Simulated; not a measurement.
# Li6P2O8, PBE: a self-consistent calculation at fixed positions

Program: an electronic-structure code (development build), plane waves with its own PAW datasets. The cell is strained, with displaced atoms. It was generated, and needn't be a real material.

## Input

Lengths are in Å, energies in eV and positions fractional. Keys for the starting density, mixing and convergence are left out.

```yaml
crystal:
  lattice:
    - [6.334858, 0.099896, -0.007121]
    - [0.085592, 5.280751, -0.125676]
    - [-0.005654, -0.116465, 4.883321]
  atoms:
    - { symbol: Li, position: [0.247083, 0.333541, 0.990072] }
    - { symbol: Li, position: [0.247486, 0.672577, 0.47548] }
    - { symbol: Li, position: [0.743737, 0.323005, 0.974756] }
    - { symbol: Li, position: [0.731556, 0.668647, 0.491785] }
    - { symbol: Li, position: [0.500034, 0.828628, 0.975839] }
    - { symbol: Li, position: [0.000454, 0.147517, 0.465718] }
    - { symbol: P, position: [5.6e-05, 0.829224, 0.980414] }
    - { symbol: P, position: [0.493793, 0.182445, 0.507579] }
    - { symbol: O, position: [0.218593, 0.682344, 0.896828] }
    - { symbol: O, position: [0.297616, 0.311988, 0.381414] }
    - { symbol: O, position: [0.790568, 0.685211, 0.893364] }
    - { symbol: O, position: [0.698563, 0.31632, 0.388859] }
    - { symbol: O, position: [0.009, 0.094857, 0.906575] }
    - { symbol: O, position: [0.52237, 0.886413, 0.407475] }
    - { symbol: O, position: [0.498336, 0.186033, 0.823678] }
    - { symbol: O, position: [0.997854, 0.808264, 0.322856] }
kpoints:
  mp_grid: { grid: [3, 4, 4], shift: [0.5, 0.0, 0.0] }
magnetization:
  spin_polarized: false
scf:
  occupations: { method: fermi_dirac }
  lower_state_search: "off"
hamiltonian:
  pseudopotentials: { kind: paw }
  xc: pbe
basis:
  ecutwfc: 420
```

## Result

- Free energy: -7296.6117 eV per cell, -456.0382 eV per atom (its zero depends on the PAW datasets)
- Energy extrapolated to zero smearing: -7296.6117 eV per cell
- Valence electrons: 76
- k-points at the start of the run: 26
- Spin: not polarised

Electrons near each atom are the smooth valence density's integral over a sphere (radii in Å: Li 1.40, P 1.39, O 0.95). The spheres may overlap, only waves up to 11 Å⁻¹ are summed, and the values aren't ionic charges.

| Atom | Electrons |
|---|---|
| Li 1 | 3.70 |
| Li 2 | 3.51 |
| Li 3 | 3.50 |
| Li 4 | 3.92 |
| Li 5 | 3.22 |
| Li 6 | 3.19 |
| P 7 | 8.95 |
| P 8 | 9.02 |
| O 9 | 5.85 |
| O 10 | 5.91 |
| O 11 | 5.85 |
| O 12 | 5.83 |
| O 13 | 5.98 |
| O 14 | 5.84 |
| O 15 | 5.93 |
| O 16 | 5.81 |

Long-wave Fourier components of the smooth valence density, as its integral over the cell times exp(-iG·r), in electrons:

| h k l | d, Å | Re | Im |
|---|---|---|---|
| 1 0 0 | 6.332 | -1.22 | 0.25 |
| 0 1 0 | 5.274 | 5.09 | 0.72 |
| 0 0 1 | 4.879 | 0.36 | -0.21 |
| 1 1 0 | 4.118 | 0.29 | 9.72 |
| 1 -1 0 | 3.991 | 1.88 | -8.79 |
| 1 0 -1 | 3.867 | 8.81 | -0.43 |
| 1 0 1 | 3.863 | 8.88 | -1.84 |
| 0 1 -1 | 3.670 | -0.02 | 4.49 |
| 0 1 1 | 3.500 | 0.09 | 5.15 |
| 1 1 -1 | 3.207 | 2.20 | 0.09 |
| 2 0 0 | 3.166 | 1.87 | -1.93 |
| 1 -1 1 | 3.144 | 2.56 | -1.05 |
| 1 1 1 | 3.090 | 3.35 | -0.74 |
| 1 -1 -1 | 3.037 | 1.53 | 0.94 |

This state isn't known to be the ground state.
